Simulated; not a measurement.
# LuS2Rb, PBE: a self-consistent calculation at fixed positions

Program: an electronic-structure code (development build), plane waves with its own PAW datasets. The cell is strained, with displaced atoms. It was generated, and needn't be a real material.

## Input

Lengths are in Å, energies in eV and positions fractional. Keys for the starting density, mixing and convergence are left out.

```yaml
crystal:
  lattice:
    - [1.939058, 3.482839, -0.002286]
    - [-1.884243, 3.451191, 0.017554]
    - [-0.056116, -2.29453, 7.520562]
  atoms:
    - { symbol: Lu, position: [0.535772, 0.496188, 0.4903] }
    - { symbol: S, position: [0.159736, 0.232994, 0.695971] }
    - { symbol: S, position: [0.835351, 0.711243, 0.306617] }
    - { symbol: Rb, position: [0.976328, 0.011552, 0.035724] }
kpoints:
  mp_grid: { grid: [5, 6, 3], shift: [0.0, 0.5, 0.0] }
magnetization:
  spin_polarized: false
scf:
  occupations: { method: fermi_dirac }
  lower_state_search: "off"
hamiltonian:
  pseudopotentials: { kind: paw }
  xc: pbe
basis:
  ecutwfc: 420
```

## Result

- Free energy: -19810.4136 eV per cell, -4952.6034 eV per atom (its zero depends on the PAW datasets)
- Energy extrapolated to zero smearing: -19810.4136 eV per cell
- Valence electrons: 46
- k-points at the start of the run: 45
- Spin: not polarised

Electrons near each atom are the smooth valence density's integral over a sphere (radii in Å: Lu 1.40, S 1.32, Rb 1.40). The spheres may overlap, only waves up to 11 Å⁻¹ are summed, and the values aren't ionic charges.

| Atom | Electrons |
|---|---|
| Lu 1 | 22.97 |
| S 2 | 5.43 |
| S 3 | 5.52 |
| Rb 4 | 7.52 |

Long-wave Fourier components of the smooth valence density, as its integral over the cell times exp(-iG·r), in electrons:

| h k l | d, Å | Re | Im |
|---|---|---|---|
| 0 0 1 | 7.525 | -19.3 | -3.04 |
| 0 0 2 | 3.763 | 18.1 | 0.12 |
| 1 1 -1 | 3.424 | -14.0 | 6.02 |
| 1 0 0 | 3.331 | -9.58 | 4.84 |
| 1 1 0 | 3.318 | 17.0 | -4.35 |
| 0 1 0 | 3.295 | -13.8 | -0.82 |
| 1 0 -1 | 3.236 | 15.4 | -3.53 |
| 0 1 -1 | 3.180 | 16.8 | -0.98 |
| 1 1 -2 | 2.948 | 24.8 | -2.30 |
| 1 0 1 | 2.885 | 23.6 | -3.00 |
| 0 1 1 | 2.879 | 25.3 | 1.11 |
| 1 1 1 | 2.756 | -9.18 | 2.42 |
| 1 0 -2 | 2.710 | -11.6 | 7.55 |
| 0 1 -2 | 2.663 | -9.73 | 3.39 |

This state isn't known to be the ground state.
